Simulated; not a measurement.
# Cu2Sc2F4, r2SCAN +U: a self-consistent calculation at fixed positions

Program: an electronic-structure code (development build), plane waves with its own PAW datasets. The cell is a known structure type with other elements put in, at an estimated volume. It was generated, and needn't be a real material.

## Input

Lengths are in Å, energies in eV and positions fractional. Keys for the starting density, mixing and convergence are left out.

```yaml
crystal:
  lattice:
    - [1.65613494, 2.86850727, 0.0]
    - [-1.65613494, 2.86850727, 0.0]
    - [0.0, 0.0, 11.73837519]
  atoms:
    - { symbol: Cu, position: [0.3333, 0.3334, 0.25], spin: 1.0 }
    - { symbol: Cu, position: [0.6666, 0.6667, 0.75], spin: -1.0 }
    - { symbol: Sc, position: [0.0, 0.0, 0.0] }
    - { symbol: Sc, position: [0.0, 0.0, 0.5] }
    - { symbol: F, position: [0.3333, 0.3334, 0.08953] }
    - { symbol: F, position: [0.6666, 0.6667, 0.58953] }
    - { symbol: F, position: [0.3333, 0.3334, 0.41047] }
    - { symbol: F, position: [0.6667, 0.6667, 0.91047] }
kpoints:
  mp_grid: { grid: [6, 6, 2], shift: [0.0, 0.0, 0.0] }
magnetization:
  spin_polarized: true
scf:
  occupations: { method: fermi_dirac, width: 0.0211 }
hamiltonian:
  pseudopotentials: { kind: paw }
  xc: r2scan
  hubbard:
    projectors: all-electron-ortho-atomic
    sites: [{ species: Cu, l: d, u: 7.57, j: 0.45 }]
basis:
  ecutwfc: 500
```

## Result

- Free energy: -20784.2910 eV per cell, -2598.0364 eV per atom (its zero depends on the PAW datasets)
- Energy extrapolated to zero smearing: -20784.2896 eV per cell
- Valence electrons: 88
- k-points at the start of the run: 40
- Spin: collinear
- Total spin moment of the cell: about 0.0 μB

Electrons near each atom are the smooth valence density's integral over a sphere (radii in Å: Cu 1.40, Sc 1.40, F 0.96). The spheres may overlap, only waves up to 11 Å⁻¹ are summed, and the values aren't ionic charges. The spin moments are the program's own, from other spheres that don't overlap.

| Atom | Electrons | Spin moment, μB |
|---|---|---|
| Cu 1 | 18.76 | 0.00 |
| Cu 2 | 18.76 | 0.00 |
| Sc 3 | 9.77 | -0.53 |
| Sc 4 | 9.77 | 0.53 |
| F 5 | 6.82 | -0.03 |
| F 6 | 6.82 | 0.03 |
| F 7 | 6.82 | 0.03 |
| F 8 | 6.82 | -0.03 |

Long-wave Fourier components of the smooth valence density, as its integral over the cell times exp(-iG·r), in electrons:

| h k l | d, Å | Re | Im |
|---|---|---|---|
| 0 0 2 | 5.869 | -5.82 | 0.00 |
| 0 0 4 | 2.935 | 28.4 | 0.00 |
| 0 1 0 | 2.869 | -12.8 | 0.01 |
| 1 0 0 | 2.869 | -12.8 | -0.01 |
| 1 1 0 | 2.869 | -12.8 | 0.00 |
| 0 1 1 | 2.787 | -34.1 | 0.01 |
| 0 1 -1 | 2.787 | 34.1 | -0.01 |
| 1 0 1 | 2.787 | -34.1 | -0.01 |
| 1 0 -1 | 2.787 | 34.1 | 0.01 |
| 1 1 1 | 2.787 | 34.1 | 0.00 |
| 1 1 -1 | 2.787 | -34.1 | 0.00 |
| 0 1 2 | 2.577 | 20.4 | 0.00 |
| 0 1 -2 | 2.577 | 20.4 | 0.00 |
| 1 0 2 | 2.577 | 20.4 | 0.01 |

This state isn't known to be the ground state.
